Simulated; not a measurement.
# FeSiCu2S4, a composed functional: a self-consistent calculation at fixed positions

Program: an electronic-structure code (development build), plane waves with its own PAW datasets. The cell is a known structure type with other elements put in, at an estimated volume. It was generated, and needn't be a real material.

## Input

Lengths are in Å, energies in eV and positions fractional. Keys for the starting density, mixing and convergence are left out.

```yaml
crystal:
  lattice:
    - [0.0, 5.282211, 0.0]
    - [5.282211, 0.0, 0.0]
    - [2.641105, 2.641105, -5.187885]
  atoms:
    - { symbol: Fe, position: [0.0, 0.0, 0.0] }
    - { symbol: Si, position: [0.5, 0.5, 0.0] }
    - { symbol: Cu, position: [0.25, 0.75, 0.5] }
    - { symbol: Cu, position: [0.75, 0.25, 0.5] }
    - { symbol: S, position: [0.377, 0.377, 0.736] }
    - { symbol: S, position: [0.623, 0.113, 0.264] }
    - { symbol: S, position: [0.887, 0.887, 0.736] }
    - { symbol: S, position: [0.113, 0.623, 0.264] }
kpoints:
  mp_grid: { grid: [2, 2, 2], shift: [0, 0, 0] }
magnetization:
  spin_polarized: false
scf:
  occupations: { method: fermi_dirac }
hamiltonian:
  pseudopotentials: { kind: paw }
  xc: { preset: r2scan0, exx: 0.383 }
basis:
  ecutwfc: 500
```

## Result

The hybrid ran on the mesh above. Its free energy and density were then corrected to a 4×4×4 mesh, by adding the change that an r2SCAN run showed between the two meshes.

- Free energy: -21999.2319 eV per cell, -2749.9040 eV per atom (its zero depends on the PAW datasets)
- Valence electrons: 82
- k-points at the start of the run: 4
- Spin: not polarised

Electrons near each atom are the smooth valence density's integral over a sphere (radii in Å: Fe 1.40, Si 1.40, Cu 1.40, S 1.32). The spheres may overlap, only waves up to 11 Å⁻¹ are summed, and the values aren't ionic charges.

| Atom | Electrons |
|---|---|
| Fe 1 | 15.78 |
| Si 2 | 3.25 |
| Cu 3 | 19.07 |
| Cu 4 | 19.07 |
| S 5 | 5.50 |
| S 6 | 5.50 |
| S 7 | 5.50 |
| S 8 | 5.50 |

Long-wave Fourier components of the smooth valence density, as the integral over the cell of the density times exp(-iG·r), in electrons:

| h k l | d, Å | Re | Im |
|---|---|---|---|
| 0 0 1 | 5.188 | -19.5 | 0.00 |
| 0 1 0 | 4.707 | 11.9 | 0.00 |
| 0 1 1 | 4.707 | 11.9 | 0.00 |
| 1 0 0 | 4.707 | 11.9 | 0.00 |
| 1 0 1 | 4.707 | 11.9 | 0.00 |
| 1 -1 0 | 3.735 | -17.7 | 0.00 |
| 1 1 1 | 3.735 | -17.7 | 0.00 |
| 1 1 0 | 3.031 | 41.9 | 10.6 |
| 1 1 2 | 3.031 | 41.9 | -10.6 |
| 1 -1 1 | 3.031 | 41.9 | 10.6 |
| 1 -1 -1 | 3.031 | 41.9 | -10.6 |
| 0 1 2 | 2.893 | 10.2 | 0.00 |
| 0 1 -1 | 2.893 | 10.2 | 0.00 |
| 1 0 2 | 2.893 | 10.2 | 0.00 |

This state isn't known to be the ground state. Spin polarisation was switched off, and a magnetic state may lie much lower.
